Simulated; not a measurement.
# K2NiF6Na, PBE: a self-consistent calculation at fixed positions

Program: an electronic-structure code (development build), plane waves with its own PAW datasets. The cell is a known structure type with other elements put in, at an estimated volume. It was generated, and needn't be a real material.

## Input

Lengths are in Å, energies in eV and positions fractional. Keys for the starting density, mixing and convergence are left out.

```yaml
crystal:
  lattice:
    - [0.0, 4.242323, 4.242323]
    - [4.242323, 0.0, 4.242323]
    - [4.242323, 4.242323, 0.0]
  atoms:
    - { symbol: K, position: [0.25, 0.25, 0.25] }
    - { symbol: K, position: [0.75, 0.75, 0.75] }
    - { symbol: Ni, position: [0.0, 0.0, 0.0], spin: 2.0 }
    - { symbol: F, position: [0.7769, 0.2231, 0.2231] }
    - { symbol: F, position: [0.2231, 0.7769, 0.2231] }
    - { symbol: F, position: [0.2231, 0.7769, 0.7769] }
    - { symbol: F, position: [0.7769, 0.2231, 0.7769] }
    - { symbol: F, position: [0.2231, 0.2231, 0.7769] }
    - { symbol: F, position: [0.7769, 0.7769, 0.2231] }
    - { symbol: Na, position: [0.5, 0.5, 0.5] }
kpoints:
  mp_grid: { grid: [4, 4, 4], shift: [0.0, 0.0, 0.0] }
magnetization:
  spin_polarized: true
scf:
  occupations: { method: fermi_dirac }
hamiltonian:
  pseudopotentials: { kind: paw }
  xc: pbe
basis:
  ecutwfc: 420
```

## Result

- Free energy: -15259.1914 eV per cell, -1525.9191 eV per atom (its zero depends on the PAW datasets)
- Energy extrapolated to zero smearing: -15259.1287 eV per cell
- Valence electrons: 87
- k-points at the start of the run: 8
- Spin: collinear
- Total spin moment of the cell: about 1.0 μB

Electrons near each atom are the smooth valence density's integral over a sphere (radii in Å: K 1.40, Ni 1.38, F 0.96, Na 1.40). The spheres may overlap, only waves up to 11 Å⁻¹ are summed, and the values aren't ionic charges. The spin moments are the program's own, from other spheres that don't overlap.

| Atom | Electrons | Spin moment, μB |
|---|---|---|
| K 1 | 7.81 | 0.00 |
| K 2 | 7.81 | 0.00 |
| Ni 3 | 18.49 | 0.80 |
| F 4 | 6.69 | 0.03 |
| F 5 | 6.69 | 0.03 |
| F 6 | 6.69 | 0.03 |
| F 7 | 6.69 | 0.03 |
| F 8 | 6.69 | 0.03 |
| F 9 | 6.69 | 0.03 |
| Na 10 | 8.31 | 0.00 |

Long-wave Fourier components of the smooth valence density, as its integral over the cell times exp(-iG·r), in electrons:

| h k l | d, Å | Re | Im |
|---|---|---|---|
| 0 0 1 | 4.899 | 14.5 | 0.00 |
| 0 1 0 | 4.899 | 14.5 | 0.00 |
| 1 0 0 | 4.899 | 14.5 | 0.00 |
| 1 1 1 | 4.899 | 14.5 | 0.00 |
| 0 1 1 | 4.242 | 22.9 | 0.00 |
| 1 0 1 | 4.242 | 22.9 | 0.00 |
| 1 1 0 | 4.242 | 22.9 | 0.00 |
| 0 1 -1 | 3.000 | 20.3 | 0.00 |
| 1 0 -1 | 3.000 | 20.3 | 0.00 |
| 1 1 2 | 3.000 | 20.3 | 0.00 |
| 1 2 1 | 3.000 | 20.3 | 0.00 |
| 1 -1 0 | 3.000 | 20.3 | 0.00 |
| 2 1 1 | 3.000 | 20.3 | 0.00 |
| 0 1 2 | 2.558 | 4.58 | 0.00 |

This state isn't known to be the ground state.
